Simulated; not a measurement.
# Ir2AgSnS4, BLYP: a self-consistent calculation at fixed positions

Program: an electronic-structure code (development build), plane waves with its own PAW datasets. The cell is a known structure type with other elements put in, at an estimated volume. It was generated, and needn't be a real material.

## Input

Lengths are in Å, energies in eV and positions fractional. Keys for the starting density, mixing and convergence are left out.

```yaml
crystal:
  lattice:
    - [0.0, 5.567429, 0.0]
    - [5.567429, 0.0, 0.0]
    - [2.783715, 2.783715, -5.557799]
  atoms:
    - { symbol: Ir, position: [0.0, 0.0, 0.0] }
    - { symbol: Ir, position: [0.75, 0.25, 0.5] }
    - { symbol: Ag, position: [0.25, 0.75, 0.5] }
    - { symbol: Sn, position: [0.5, 0.5, 0.0] }
    - { symbol: S, position: [0.37161, 0.88441, 0.74358] }
    - { symbol: S, position: [0.11559, 0.11519, 0.25642] }
    - { symbol: S, position: [0.88481, 0.37201, 0.74358] }
    - { symbol: S, position: [0.62799, 0.62839, 0.25642] }
kpoints:
  mp_grid: { grid: [4, 4, 3], shift: [0.0, 0.0, 0.5] }
magnetization:
  spin_polarized: false
scf:
  occupations: { method: fermi_dirac, width: 0.016 }
  lower_state_search: "off"
hamiltonian:
  pseudopotentials: { kind: paw }
  xc: blyp
basis:
  ecutwfc: 420
```

## Result

- Free energy: -41193.4110 eV per cell, -5149.1764 eV per atom (its zero depends on the PAW datasets)
- Energy extrapolated to zero smearing: -41193.4053 eV per cell
- Valence electrons: 91
- k-points at the start of the run: 26
- Spin: not polarised

Electrons near each atom are the smooth valence density's integral over a sphere (radii in Å: Ir 1.40, Ag 1.40, Sn 1.40, S 1.32). The spheres may overlap, only waves up to 11 Å⁻¹ are summed, and the values aren't ionic charges.

| Atom | Electrons |
|---|---|
| Ir 1 | 15.93 |
| Ir 2 | 15.92 |
| Ag 3 | 18.33 |
| Sn 4 | 12.36 |
| S 5 | 5.53 |
| S 6 | 5.53 |
| S 7 | 5.53 |
| S 8 | 5.53 |

Long-wave Fourier components of the smooth valence density, as its integral over the cell times exp(-iG·r), in electrons:

| h k l | d, Å | Re | Im |
|---|---|---|---|
| 0 0 1 | 5.558 | -5.89 | 0.00 |
| 1 0 0 | 4.978 | 3.27 | -2.35 |
| 0 1 0 | 4.978 | 3.27 | 2.35 |
| 0 1 1 | 4.978 | 3.27 | -2.35 |
| 1 0 1 | 4.978 | 3.27 | 2.35 |
| 1 1 1 | 3.937 | -4.96 | 0.00 |
| 1 -1 0 | 3.937 | -4.96 | 0.00 |
| 1 -1 -1 | 3.212 | 43.0 | 11.5 |
| 1 1 0 | 3.212 | 43.0 | -11.5 |
| 1 -1 1 | 3.212 | 43.0 | -11.5 |
| 1 1 2 | 3.212 | 43.0 | 11.5 |
| 0 1 2 | 3.085 | 1.59 | 2.69 |
| 0 1 -1 | 3.085 | 1.59 | -2.68 |
| 1 0 2 | 3.085 | 1.59 | -2.69 |

This state isn't known to be the ground state.
